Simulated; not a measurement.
# Li2Rh4O8, r2SCAN: a self-consistent calculation at fixed positions

Program: an electronic-structure code (development build), plane waves with its own PAW datasets. The cell is a known structure type with other elements put in, at an estimated volume. It was generated, and needn't be a real material.

## Input

Lengths are in Å, energies in eV and positions fractional. Keys for the starting density, mixing and convergence are left out.

```yaml
crystal:
  lattice:
    - [0.0, 4.10494362, 4.10494362]
    - [4.10494362, 0.0, 4.10494362]
    - [4.10494362, 4.10494362, 0.0]
  atoms:
    - { symbol: Li, position: [0.0, 0.0, 0.0] }
    - { symbol: Li, position: [0.25, 0.25, 0.25] }
    - { symbol: Rh, position: [0.625, 0.625, 0.625] }
    - { symbol: Rh, position: [0.125, 0.625, 0.625] }
    - { symbol: Rh, position: [0.625, 0.625, 0.125] }
    - { symbol: Rh, position: [0.625, 0.125, 0.625] }
    - { symbol: O, position: [0.39, 0.39, 0.39] }
    - { symbol: O, position: [0.42, 0.86, 0.86] }
    - { symbol: O, position: [0.39, 0.39, 0.83] }
    - { symbol: O, position: [0.86, 0.42, 0.86] }
    - { symbol: O, position: [0.83, 0.39, 0.39] }
    - { symbol: O, position: [0.86, 0.86, 0.86] }
    - { symbol: O, position: [0.39, 0.83, 0.39] }
    - { symbol: O, position: [0.86, 0.86, 0.42] }
kpoints:
  mp_grid: { grid: [4, 4, 4], shift: [0.0, 0.0, 0.0] }
magnetization:
  spin_polarized: false
scf:
  occupations: { method: fermi_dirac }
  lower_state_search: "off"
hamiltonian:
  pseudopotentials: { kind: paw }
  xc: r2scan
basis:
  ecutwfc: 500
```

## Result

- Free energy: -30614.8183 eV per cell, -2186.7727 eV per atom (its zero depends on the PAW datasets)
- Energy extrapolated to zero smearing: -30614.6524 eV per cell
- Valence electrons: 122
- k-points at the start of the run: 8
- Spin: not polarised

Electrons near each atom are the smooth valence density's integral over a sphere (radii in Å: Li 1.40, Rh 1.40, O 0.95). The spheres may overlap, only waves up to 11 Å⁻¹ are summed, and the values aren't ionic charges.

| Atom | Electrons |
|---|---|
| Li 1 | 3.42 |
| Li 2 | 3.42 |
| Rh 3 | 17.45 |
| Rh 4 | 17.45 |
| Rh 5 | 17.45 |
| Rh 6 | 17.45 |
| O 7 | 5.85 |
| O 8 | 5.85 |
| O 9 | 5.85 |
| O 10 | 5.85 |
| O 11 | 5.85 |
| O 12 | 5.85 |
| O 13 | 5.85 |
| O 14 | 5.85 |

Long-wave Fourier components of the smooth valence density, as its integral over the cell times exp(-iG·r), in electrons:

| h k l | d, Å | Re | Im |
|---|---|---|---|
| 0 0 1 | 4.740 | -21.3 | 21.3 |
| 0 1 0 | 4.740 | -21.3 | 21.3 |
| 1 0 0 | 4.740 | -21.3 | 21.3 |
| 1 1 1 | 4.740 | -21.3 | -21.3 |
| 0 1 -1 | 2.903 | 4.87 | 0.00 |
| 1 0 -1 | 2.903 | 4.87 | 0.00 |
| 1 1 2 | 2.903 | 4.87 | 0.00 |
| 1 2 1 | 2.903 | 4.87 | 0.00 |
| 1 -1 0 | 2.903 | 4.87 | 0.00 |
| 2 1 1 | 2.903 | 4.87 | 0.00 |
| 0 1 2 | 2.475 | 13.2 | 13.2 |
| 0 2 1 | 2.475 | 13.2 | 13.2 |
| 1 0 2 | 2.475 | 13.2 | 13.2 |
| 1 1 -1 | 2.475 | 13.2 | -13.2 |

This state isn't known to be the ground state.
